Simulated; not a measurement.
# C2NH7, a composed functional: a self-consistent calculation at fixed positions

Program: an electronic-structure code (development build), plane waves with its own PAW datasets. The system is an isolated atom, molecule or cluster in a periodic box.

## Input

Lengths are in Å, energies in eV and positions fractional. Keys for the starting density, mixing and convergence are left out.

```yaml
crystal:
  lattice:
    - [10.617724, 0.0, 0.0]
    - [0.0, 11.720008, 0.0]
    - [0.0, 0.0, 9.281553]
  atoms:
    - { symbol: C, position: [0.471688275, 0.387605892, 0.541864408], spin: 0.3333 }
    - { symbol: "N", position: [0.438858366, 0.500823565, 0.593558154], spin: 0.3333 }
    - { symbol: C, position: [0.535225444, 0.589153211, 0.516795777], spin: 0.3333 }
    - { symbol: H, position: [0.572802675, 0.37032954, 0.572657287] }
    - { symbol: H, position: [0.41327557, 0.333063004, 0.588492837] }
    - { symbol: H, position: [0.463259814, 0.379401423, 0.430311021] }
    - { symbol: H, position: [0.366562802, 0.526280899, 0.545469455] }
    - { symbol: H, position: [0.521207468, 0.666936996, 0.555937564] }
    - { symbol: H, position: [0.633437198, 0.566119948, 0.559307745] }
    - { symbol: H, position: [0.520296826, 0.569558112, 0.406441846] }
kpoints:
  mp_grid: { grid: [1, 1, 1], shift: [0, 0, 0] }
magnetization:
  spin_polarized: true
scf:
  occupations: { method: fermi_dirac }
hamiltonian:
  pseudopotentials: { kind: paw }
  xc:
    exchange: pbe
    correlation: pbe
    exx: { coeff: 0.443, omega: 0.166 }
basis:
  ecutwfc: 420
total_charge: 1
```

## Result

- Free energy: -990.7688 eV per cell, -99.0769 eV per atom (its zero depends on the PAW datasets)
- Valence electrons: 19
- k-points at the start of the run: 1
- Spin: collinear
- Total spin moment of the cell: about 1.0 μB

Electrons near each atom are the smooth valence density's integral over a sphere (radii in Å: C 1.06, N 1.02, H 0.66). The spheres may overlap, only waves up to 11 Å⁻¹ are summed, and the values aren't ionic charges. The spin moments are the program's own, from other spheres that don't overlap.

| Atom | Electrons | Spin moment, μB |
|---|---|---|
| C 1 | 4.85 | 0.00 |
| N 2 | 5.20 | 0.20 |
| C 3 | 4.53 | 0.00 |
| H 4 | 0.82 | 0.00 |
| H 5 | 1.01 | 0.01 |
| H 6 | 0.91 | 0.03 |
| H 7 | 1.12 | 0.01 |
| H 8 | 1.01 | 0.00 |
| H 9 | 0.80 | 0.00 |
| H 10 | 0.90 | 0.02 |

Long-wave Fourier components of the smooth valence density, as its integral over the cell times exp(-iG·r), in electrons:

| h k l | d, Å | Re | Im |
|---|---|---|---|
| 0 1 0 | 11.720 | -15.4 | -0.84 |
| 1 0 0 | 10.618 | -17.1 | -1.55 |
| 0 0 1 | 9.282 | -16.6 | 4.80 |
| 1 1 0 | 7.869 | 12.4 | 2.22 |
| 1 -1 0 | 7.869 | 15.2 | 0.63 |
| 0 1 1 | 7.276 | 14.0 | -3.37 |
| 0 1 -1 | 7.276 | 12.8 | 4.65 |
| 1 0 1 | 6.988 | 15.9 | -3.00 |
| 1 0 -1 | 6.988 | 14.0 | 5.37 |
| 1 1 1 | 6.002 | -12.3 | 1.52 |
| 1 1 -1 | 6.002 | -9.32 | -4.96 |
| 1 -1 1 | 6.002 | -13.6 | 3.24 |
| 1 -1 -1 | 6.002 | -12.9 | -4.21 |
| 0 2 0 | 5.860 | 7.37 | 0.46 |

This state isn't known to be the ground state.
